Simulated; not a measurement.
# Ge2Lu2Au2, PBE: a self-consistent calculation at fixed positions

Program: an electronic-structure code (development build), plane waves with its own PAW datasets. The cell is strained, with displaced atoms. It was generated, and needn't be a real material.

## Input

Lengths are in Å, energies in eV and positions fractional. Keys for the starting density, mixing and convergence are left out.

```yaml
crystal:
  lattice:
    - [4.38704, -0.033638, -0.021798]
    - [-2.222651, 3.929498, 0.010083]
    - [-0.035424, -0.001532, 7.085915]
  atoms:
    - { symbol: Ge, position: [0.318104, 0.662225, 0.297338] }
    - { symbol: Ge, position: [0.667473, 0.340362, 0.79516] }
    - { symbol: Lu, position: [0.02224, 0.992538, 0.991163] }
    - { symbol: Lu, position: [0.980109, 0.965231, 0.48431] }
    - { symbol: Au, position: [0.333867, 0.682254, 0.711385] }
    - { symbol: Au, position: [0.655399, 0.293559, 0.2124] }
kpoints:
  mp_grid: { grid: [5, 5, 3], shift: [0.5, 0.5, 0.5] }
magnetization:
  spin_polarized: false
scf:
  occupations: { method: fermi_dirac }
  lower_state_search: "off"
hamiltonian:
  pseudopotentials: { kind: paw }
  xc: pbe
basis:
  ecutwfc: 420
```

## Result

- Free energy: -64357.7101 eV per cell, -10726.2850 eV per atom (its zero depends on the PAW datasets)
- Energy extrapolated to zero smearing: -64357.6910 eV per cell
- Valence electrons: 116
- k-points at the start of the run: 38
- Spin: not polarised

Electrons near each atom are the smooth valence density's integral over a sphere (radii in Å: Ge 1.40, Lu 1.40, Au 1.40). The spheres may overlap, only waves up to 11 Å⁻¹ are summed, and the values aren't ionic charges.

| Atom | Electrons |
|---|---|
| Ge 1 | 13.13 |
| Ge 2 | 13.09 |
| Lu 3 | 22.85 |
| Lu 4 | 22.86 |
| Au 5 | 18.01 |
| Au 6 | 18.02 |

Long-wave Fourier components of the smooth valence density, as the integral over the cell of the density times exp(-iG·r), in electrons:

| h k l | d, Å | Re | Im |
|---|---|---|---|
| 0 0 1 | 7.086 | -0.20 | -0.96 |
| 0 1 0 | 3.912 | 17.2 | 4.53 |
| 1 -1 0 | 3.851 | 9.99 | -5.31 |
| 1 0 0 | 3.802 | 13.5 | -1.24 |
| 0 0 2 | 3.543 | -4.29 | 5.14 |
| 0 1 -1 | 3.426 | 7.43 | -11.3 |
| 0 1 1 | 3.424 | -5.50 | -16.7 |
| 1 -1 -1 | 3.396 | 2.80 | -12.6 |
| 1 -1 1 | 3.372 | -2.72 | -10.7 |
| 1 0 -1 | 3.363 | -4.23 | 6.48 |
| 1 0 1 | 3.338 | 3.59 | 4.71 |
| 0 1 -2 | 2.627 | 45.9 | 1.91 |
| 0 1 2 | 2.625 | 43.7 | 7.41 |
| 1 -1 -2 | 2.619 | 48.3 | -9.76 |

This state isn't known to be the ground state.
